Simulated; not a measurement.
# YAs2, a composed functional: a self-consistent calculation at fixed positions

Program: an electronic-structure code (development build), plane waves with its own PAW datasets. The cell is a known structure type with other elements put in, then strained and with its atoms displaced. It was generated, and needn't be a real material.

## Input

Lengths are in Å, energies in eV and positions fractional. Keys for the starting density, mixing and convergence are left out.

```yaml
crystal:
  lattice:
    - [4.548786, 0.001325, 0.000277]
    - [-2.273246, 3.938105, 3.0e-05]
    - [0.000205, 0.000144, 3.37043]
  atoms:
    - { symbol: "Y", position: [0.007128, 0.015765, 0.981834] }
    - { symbol: As, position: [0.344086, 0.649901, 0.485665] }
    - { symbol: As, position: [0.66078, 0.367852, 0.511769] }
kpoints:
  mp_grid: { grid: [5, 5, 5], shift: [0.0, 0.0, 0.0] }
magnetization:
  spin_polarized: false
scf:
  occupations: { method: fermi_dirac }
  lower_state_search: "off"
hamiltonian:
  pseudopotentials: { kind: paw }
  xc: { exchange: r2scan, correlation: pbe }
basis:
  ecutwfc: 500
```

## Result

- Free energy: -13588.9952 eV per cell, -4529.6651 eV per atom (its zero depends on the PAW datasets)
- Energy extrapolated to zero smearing: -13588.9696 eV per cell
- Valence electrons: 41
- k-points at the start of the run: 63
- Spin: not polarised

Electrons near each atom are the smooth valence density's integral over a sphere (radii in Å: Y 1.40, As 1.40). The spheres may overlap, only waves up to 11 Å⁻¹ are summed, and the values aren't ionic charges.

| Atom | Electrons |
|---|---|
| Y 1 | 8.88 |
| As 2 | 14.25 |
| As 3 | 14.25 |

Long-wave Fourier components of the smooth valence density, as its integral over the cell times exp(-iG·r), in electrons:

| h k l | d, Å | Re | Im |
|---|---|---|---|
| 1 0 0 | 3.940 | -5.99 | -0.11 |
| 0 1 0 | 3.939 | -8.05 | 0.15 |
| 1 -1 0 | 3.938 | -0.37 | 0.08 |
| 0 0 1 | 3.370 | -15.7 | 0.51 |
| 1 0 1 | 2.561 | 12.7 | 0.23 |
| 1 0 -1 | 2.561 | 15.1 | -0.93 |
| 0 1 1 | 2.561 | 16.6 | -0.53 |
| 1 -1 1 | 2.561 | 11.0 | 1.05 |
| 0 1 -1 | 2.561 | 14.2 | -1.55 |
| 1 -1 -1 | 2.561 | 8.27 | -0.13 |
| 1 1 0 | 2.275 | 19.5 | -1.65 |
| 2 -1 0 | 2.274 | 19.3 | 0.43 |
| 1 -2 0 | 2.274 | 18.6 | 1.99 |
| 2 0 0 | 1.970 | -3.06 | -0.06 |

This state isn't known to be the ground state.
